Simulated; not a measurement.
# F2Eu2Se2S2, r2SCAN: a self-consistent calculation at fixed positions

Program: an electronic-structure code (development build), plane waves with its own PAW datasets. The cell is a known structure type with other elements put in, at an estimated volume. It was generated, and needn't be a real material.

## Input

Lengths are in Å, energies in eV and positions fractional. Keys for the starting density, mixing and convergence are left out.

```yaml
crystal:
  lattice:
    - [4.143836, 0.0, 0.0]
    - [0.0, 4.143836, 0.0]
    - [0.0, 0.0, 9.06838]
  atoms:
    - { symbol: F, position: [0.25, 0.75, 0.5] }
    - { symbol: F, position: [0.75, 0.25, 0.5] }
    - { symbol: Eu, position: [0.25, 0.25, 0.1708] }
    - { symbol: Eu, position: [0.75, 0.75, 0.8292] }
    - { symbol: Se, position: [0.25, 0.75, 0.0] }
    - { symbol: Se, position: [0.75, 0.25, 0.0] }
    - { symbol: S, position: [0.25, 0.25, 0.6646] }
    - { symbol: S, position: [0.75, 0.75, 0.3354] }
kpoints:
  mp_grid: { grid: [4, 4, 2], shift: [0.0, 0.0, 0.5] }
magnetization:
  spin_polarized: false
scf:
  occupations: { method: fermi_dirac }
  lower_state_search: standard
hamiltonian:
  pseudopotentials: { kind: paw }
  xc: r2scan
basis:
  ecutwfc: 500
```

## Result

- Free energy: -31932.1237 eV per cell, -3991.5155 eV per atom (its zero depends on the PAW datasets)
- Energy extrapolated to zero smearing: -31931.8971 eV per cell
- Valence electrons: 92
- k-points at the start of the run: 16 (the crystal's symmetry wasn't imposed)
- Spin: not polarised

Electrons near each atom are the smooth valence density's integral over a sphere (radii in Å: F 0.96, Eu 1.40, Se 1.40, S 1.32). The spheres may overlap, only waves up to 11 Å⁻¹ are summed, and the values aren't ionic charges.

| Atom | Electrons |
|---|---|
| F 1 | 6.54 |
| F 2 | 6.54 |
| Eu 3 | 14.99 |
| Eu 4 | 14.99 |
| Se 5 | 15.54 |
| Se 6 | 15.54 |
| S 7 | 4.88 |
| S 8 | 4.88 |

Long-wave Fourier components of the smooth valence density, as its integral over the cell times exp(-iG·r), in electrons:

| h k l | d, Å | Re | Im |
|---|---|---|---|
| 0 0 1 | 9.068 | 26.0 | 0.00 |
| 0 0 2 | 4.534 | 21.7 | 0.00 |
| 0 1 1 | 3.769 | -13.9 | 0.00 |
| 0 1 -1 | 3.769 | 13.9 | 0.00 |
| 1 0 1 | 3.769 | -13.9 | 0.00 |
| 1 0 -1 | 3.769 | 13.9 | 0.00 |
| 0 1 2 | 3.059 | -21.0 | 0.00 |
| 0 1 -2 | 3.059 | 21.0 | 0.00 |
| 1 0 2 | 3.059 | -21.0 | 0.00 |
| 1 0 -2 | 3.059 | 21.0 | 0.00 |
| 0 0 3 | 3.023 | -3.28 | 0.00 |
| 1 1 0 | 2.930 | 8.98 | 0.00 |
| 1 -1 0 | 2.930 | -8.91 | 0.00 |
| 1 1 1 | 2.788 | 3.92 | 0.00 |

This state isn't known to be the ground state.
